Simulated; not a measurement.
# O4K, r2SCAN: a self-consistent calculation at fixed positions

Program: an electronic-structure code (development build), plane waves with its own PAW datasets. The system is an isolated atom, molecule or cluster in a periodic box.

## Input

Lengths are in Å, energies in eV and positions fractional. Keys for the starting density, mixing and convergence are left out.

```yaml
crystal:
  lattice:
    - [15.542493, 0.0, 0.0]
    - [0.0, 15.542493, 0.0]
    - [0.0, 0.0, 15.542493]
  atoms:
    - { symbol: O, position: [0.431722687, 0.353357749, 0.483352329] }
    - { symbol: O, position: [0.41460784, 0.573478805, 0.377808761] }
    - { symbol: K, position: [0.5, 0.5, 0.5] }
    - { symbol: O, position: [0.661134459, 0.485808814, 0.516681] }
    - { symbol: O, position: [0.479061624, 0.610691247, 0.622220402] }
kpoints:
  mp_grid: { grid: [1, 1, 1], shift: [0.0, 0.0, 0.0] }
magnetization:
  spin_polarized: false
scf:
  occupations: { method: gaussian, width: 0.0755 }
  lower_state_search: "off"
hamiltonian:
  pseudopotentials: { kind: paw }
  xc: r2scan
total_charge: -1
basis:
  ecutwfc: 500
```

## Result

- Free energy: -3797.6921 eV per cell, -759.5384 eV per atom (its zero depends on the PAW datasets)
- Energy extrapolated to zero smearing: -3797.5569 eV per cell
- Valence electrons: 34
- k-points at the start of the run: 1
- Spin: not polarised

Electrons near each atom are the smooth valence density's integral over a sphere (radii in Å: O 0.95, K 1.40). The spheres may overlap, only waves up to 11 Å⁻¹ are summed, and the values aren't ionic charges.

| Atom | Electrons |
|---|---|
| O 1 | 5.21 |
| O 2 | 5.20 |
| K 3 | 7.88 |
| O 4 | 5.21 |
| O 5 | 5.20 |

Long-wave Fourier components of the smooth valence density, as its integral over the cell times exp(-iG·r), in electrons:

| h k l | d, Å | Re | Im |
|---|---|---|---|
| 0 0 1 | 15.543 | -29.8 | 0.00 |
| 0 1 0 | 15.543 | -28.7 | 1.26 |
| 1 0 0 | 15.543 | -28.9 | -1.32 |
| 0 1 1 | 10.990 | 24.0 | 0.92 |
| 0 1 -1 | 10.990 | 26.6 | 0.33 |
| 1 0 1 | 10.990 | 22.7 | -0.13 |
| 1 0 -1 | 10.990 | 27.6 | 0.52 |
| 1 1 0 | 10.990 | 24.5 | -1.75 |
| 1 -1 0 | 10.990 | 23.8 | 1.30 |
| 1 1 1 | 8.973 | -17.2 | 0.54 |
| 1 1 -1 | 8.973 | -24.7 | 1.34 |
| 1 -1 1 | 8.973 | -20.6 | 1.68 |
| 1 -1 -1 | 8.973 | -22.0 | 1.08 |
| 0 0 2 | 7.771 | 19.9 | 0.00 |

This state isn't known to be the ground state.
